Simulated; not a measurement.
# F6PdZn, a composed functional: a self-consistent calculation at fixed positions

Program: an electronic-structure code (development build), plane waves with its own PAW datasets. The cell is strained, with displaced atoms. It was generated, and needn't be a real material.

## Input

Lengths are in Å, energies in eV and positions fractional. Keys for the starting density, mixing and convergence are left out.

```yaml
crystal:
  lattice:
    - [2.457797, 4.167816, -0.077868]
    - [-2.551254, 4.221774, 0.040984]
    - [-0.078415, -2.816162, 4.498304]
  atoms:
    - { symbol: F, position: [0.242691, 0.61969, 0.762995] }
    - { symbol: F, position: [0.936219, 0.235019, 0.787076] }
    - { symbol: F, position: [0.639549, 0.912165, 0.789498] }
    - { symbol: F, position: [0.738208, 0.38104, 0.249829] }
    - { symbol: F, position: [0.070363, 0.775583, 0.232641] }
    - { symbol: F, position: [0.384956, 0.068877, 0.2299] }
    - { symbol: Pd, position: [0.003387, 0.003605, 0.015637] }
    - { symbol: Zn, position: [0.497823, 0.504541, 0.503031] }
kpoints:
  mp_grid: { grid: [3, 3, 2], shift: [0, 0, 0] }
magnetization:
  spin_polarized: false
scf:
  occupations: { method: fermi_dirac, width: 0.1109 }
hamiltonian:
  pseudopotentials: { kind: paw }
  xc: { preset: r2scan0, exx: 0.117 }
basis:
  ecutwfc: 500
```

## Result

The hybrid ran on the mesh above. Its free energy and density were then corrected to a 5×4×4 mesh, by adding the change that an r2SCAN run showed between the two meshes.

- Free energy: -15163.6923 eV per cell, -1895.4615 eV per atom (its zero depends on the PAW datasets)
- Valence electrons: 72
- k-points at the start of the run: 10
- Spin: not polarised

Electrons near each atom are the smooth valence density's integral over a sphere (radii in Å: F 0.96, Pd 1.40, Zn 1.40). The spheres may overlap, only waves up to 11 Å⁻¹ are summed, and the values aren't ionic charges.

| Atom | Electrons |
|---|---|
| F 1 | 6.72 |
| F 2 | 6.79 |
| F 3 | 6.88 |
| F 4 | 6.74 |
| F 5 | 6.84 |
| F 6 | 6.86 |
| Pd 7 | 19.22 |
| Zn 8 | 11.34 |

Long-wave Fourier components of the smooth valence density, as its integral over the cell times exp(-iG·r), in electrons:

| h k l | d, Å | Re | Im |
|---|---|---|---|
| 0 0 1 | 4.482 | 9.33 | -1.47 |
| 0 1 0 | 4.175 | 7.58 | 0.57 |
| 1 1 -1 | 4.015 | 5.40 | 1.57 |
| 1 0 0 | 4.005 | 6.51 | 0.02 |
| 1 0 -1 | 3.673 | 23.5 | 0.23 |
| 0 1 -1 | 3.586 | 25.3 | 1.72 |
| 1 1 0 | 3.543 | 24.5 | -0.37 |
| 0 1 1 | 2.706 | 18.0 | -2.29 |
| 1 1 -2 | 2.635 | 13.7 | 1.35 |
| 1 0 1 | 2.581 | 16.7 | 0.33 |
| 1 -1 0 | 2.502 | 5.25 | 0.23 |
| 1 2 -1 | 2.464 | 5.37 | -0.15 |
| 2 1 -1 | 2.418 | -1.05 | -0.25 |
| 1 0 -2 | 2.322 | 2.71 | 0.80 |

This state isn't known to be the ground state.
